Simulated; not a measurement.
# SmBa2SbO6Tm2Ir4, a composed functional: a self-consistent calculation at fixed positions

Program: an electronic-structure code (development build), plane waves with its own PAW datasets. The cell is a stack of two films. It was generated, and needn't be a real material.

## Input

Lengths are in Å, energies in eV and positions fractional. Keys for the starting density, mixing and convergence are left out.

```yaml
crystal:
  lattice:
    - [5.658428, -0.035573, -0.030227]
    - [2.860021, -5.050911, 0.178997]
    - [-0.053648, -0.39781, 10.472381]
  atoms:
    - { symbol: Sm, position: [0.085747, 0.742033, 0.069106] }
    - { symbol: Ba, position: [0.055853, 0.751684, 0.481303] }
    - { symbol: Ba, position: [0.414802, 0.071702, 0.21035] }
    - { symbol: Sb, position: [0.751631, 0.41383, 0.344998] }
    - { symbol: O, position: [0.597115, 0.704033, 0.477473] }
    - { symbol: O, position: [0.896359, 0.558436, 0.215186] }
    - { symbol: O, position: [0.909482, 0.08634, 0.210943] }
    - { symbol: O, position: [0.589565, 0.250252, 0.482827] }
    - { symbol: O, position: [0.068706, 0.233344, 0.475147] }
    - { symbol: O, position: [0.431764, 0.568993, 0.216336] }
    - { symbol: Tm, position: [0.897858, 0.416368, 0.681326] }
    - { symbol: Tm, position: [0.226871, 0.752971, 0.776321] }
    - { symbol: Ir, position: [0.738352, 0.233929, 0.91342] }
    - { symbol: Ir, position: [0.238183, 0.241224, 0.913153] }
    - { symbol: Ir, position: [0.724612, 0.74713, 0.918269] }
    - { symbol: Ir, position: [0.571157, 0.078119, 0.728921] }
kpoints:
  mp_grid: { grid: [4, 4, 2], shift: [0.5, 0.5, 0.5] }
magnetization:
  spin_polarized: false
scf:
  occupations: { method: fermi_dirac }
  lower_state_search: "off"
hamiltonian:
  pseudopotentials: { kind: paw }
  xc: { exchange: { b88: 0.71, slater: 0.29 }, correlation: vwn5 }
basis:
  ecutwfc: 420
```

## Result

- Free energy: -103754.6877 eV per cell, -6484.6680 eV per atom (its zero depends on the PAW datasets)
- Energy extrapolated to zero smearing: -103753.9202 eV per cell
- Valence electrons: 201
- k-points at the start of the run: 16
- Spin: not polarised

Electrons near each atom are the smooth valence density's integral over a sphere (radii in Å: Sm 1.40, Ba 1.40, Sb 1.40, O 0.95, Tm 1.40, Ir 1.40). The spheres may overlap, only waves up to 11 Å⁻¹ are summed, and the values aren't ionic charges.

| Atom | Electrons |
|---|---|
| Sm 1 | 13.93 |
| Ba 2 | 7.40 |
| Ba 3 | 7.39 |
| Sb 4 | 13.58 |
| O 5 | 5.60 |
| O 6 | 5.70 |
| O 7 | 5.58 |
| O 8 | 5.53 |
| O 9 | 5.63 |
| O 10 | 5.68 |
| Tm 11 | 20.90 |
| Tm 12 | 20.91 |
| Ir 13 | 15.89 |
| Ir 14 | 15.92 |
| Ir 15 | 16.02 |
| Ir 16 | 15.91 |

Long-wave Fourier components of the smooth valence density, as its integral over the cell times exp(-iG·r), in electrons:

| h k l | d, Å | Re | Im |
|---|---|---|---|
| 0 0 1 | 10.449 | 19.5 | 35.2 |
| 0 0 2 | 5.224 | -19.3 | 22.2 |
| 0 1 0 | 5.022 | -13.6 | -5.14 |
| 1 1 0 | 4.957 | 2.40 | -7.22 |
| 1 0 0 | 4.902 | 14.7 | 19.8 |
| 0 1 1 | 4.668 | 15.6 | 16.5 |
| 1 1 1 | 4.528 | -6.33 | 9.92 |
| 1 0 -1 | 4.521 | -2.47 | -10.6 |
| 1 1 -1 | 4.431 | -1.76 | 28.5 |
| 0 1 -1 | 4.397 | 10.5 | 3.64 |
| 1 0 1 | 4.360 | 5.36 | -10.1 |
| 0 1 2 | 3.767 | 12.4 | 0.82 |
| 1 0 -2 | 3.662 | 12.2 | 18.9 |
| 1 1 2 | 3.647 | -3.50 | 11.7 |

This state isn't known to be the ground state.
